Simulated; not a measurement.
# V2Ca2N6, a composed functional: a self-consistent calculation at fixed positions

Program: an electronic-structure code (development build), plane waves with its own PAW datasets. The cell is a known structure type with other elements put in, at an estimated volume. It was generated, and needn't be a real material.

## Input

Lengths are in Å, energies in eV and positions fractional. Keys for the starting density, mixing and convergence are left out.

```yaml
crystal:
  lattice:
    - [2.39872571, -1.71605155, -4.3383328]
    - [0.0, 2.94934995, -4.3383328]
    - [3.33763426, 1.71605155, 4.3383328]
  atoms:
    - { symbol: V, position: [0.1553, 0.1553, 0.4659] }
    - { symbol: V, position: [0.8447, 0.8447, 0.5341] }
    - { symbol: Ca, position: [0.367, 0.367, 0.101] }
    - { symbol: Ca, position: [0.633, 0.633, 0.899] }
    - { symbol: "N", position: [0.553, 0.96, 0.713] }
    - { symbol: "N", position: [0.2, 0.553, 0.713] }
    - { symbol: "N", position: [0.96, 0.2, 0.713] }
    - { symbol: "N", position: [0.447, 0.04, 0.287] }
    - { symbol: "N", position: [0.8, 0.447, 0.287] }
    - { symbol: "N", position: [0.04, 0.8, 0.287] }
kpoints:
  mp_grid: { grid: [4, 4, 4], shift: [0.0, 0.0, 0.0] }
magnetization:
  spin_polarized: false
scf:
  occupations: { method: fermi_dirac }
  lower_state_search: "off"
hamiltonian:
  pseudopotentials: { kind: paw }
  xc: { exchange: { slater: 0.16, b88: 0.84 }, correlation: lyp }
basis:
  ecutwfc: 420
```

## Result

- Free energy: -11731.8304 eV per cell, -1173.1830 eV per atom (its zero depends on the PAW datasets)
- Energy extrapolated to zero smearing: -11731.6858 eV per cell
- Valence electrons: 76
- k-points at the start of the run: 14
- Spin: not polarised

Electrons near each atom are the smooth valence density's integral over a sphere (radii in Å: V 1.40, Ca 1.40, N 1.02). The spheres may overlap, only waves up to 11 Å⁻¹ are summed, and the values aren't ionic charges.

| Atom | Electrons |
|---|---|
| V 1 | 13.45 |
| V 2 | 13.45 |
| Ca 3 | 8.92 |
| Ca 4 | 8.92 |
| N 5 | 4.82 |
| N 6 | 4.82 |
| N 7 | 4.82 |
| N 8 | 4.82 |
| N 9 | 4.82 |
| N 10 | 4.82 |

Long-wave Fourier components of the smooth valence density, as its integral over the cell times exp(-iG·r), in electrons:

| h k l | d, Å | Re | Im |
|---|---|---|---|
| 0 0 1 | 4.872 | -14.3 | 0.00 |
| 0 1 0 | 4.338 | 4.41 | 0.00 |
| 1 1 -1 | 4.338 | 4.41 | 0.00 |
| 1 0 0 | 4.338 | 4.41 | 0.00 |
| 0 1 -1 | 3.858 | -12.0 | 0.00 |
| 1 1 0 | 3.858 | -12.0 | 0.00 |
| 1 0 -1 | 3.858 | -12.0 | 0.00 |
| 1 0 1 | 2.847 | -20.2 | 0.00 |
| 1 1 -2 | 2.847 | -20.2 | 0.00 |
| 0 1 1 | 2.847 | -20.2 | 0.00 |
| 1 2 -1 | 2.623 | 16.5 | 0.00 |
| 2 1 -1 | 2.623 | 16.5 | 0.00 |
| 1 -1 0 | 2.623 | 16.5 | 0.00 |
| 0 1 -2 | 2.458 | 6.42 | 0.00 |

This state isn't known to be the ground state.
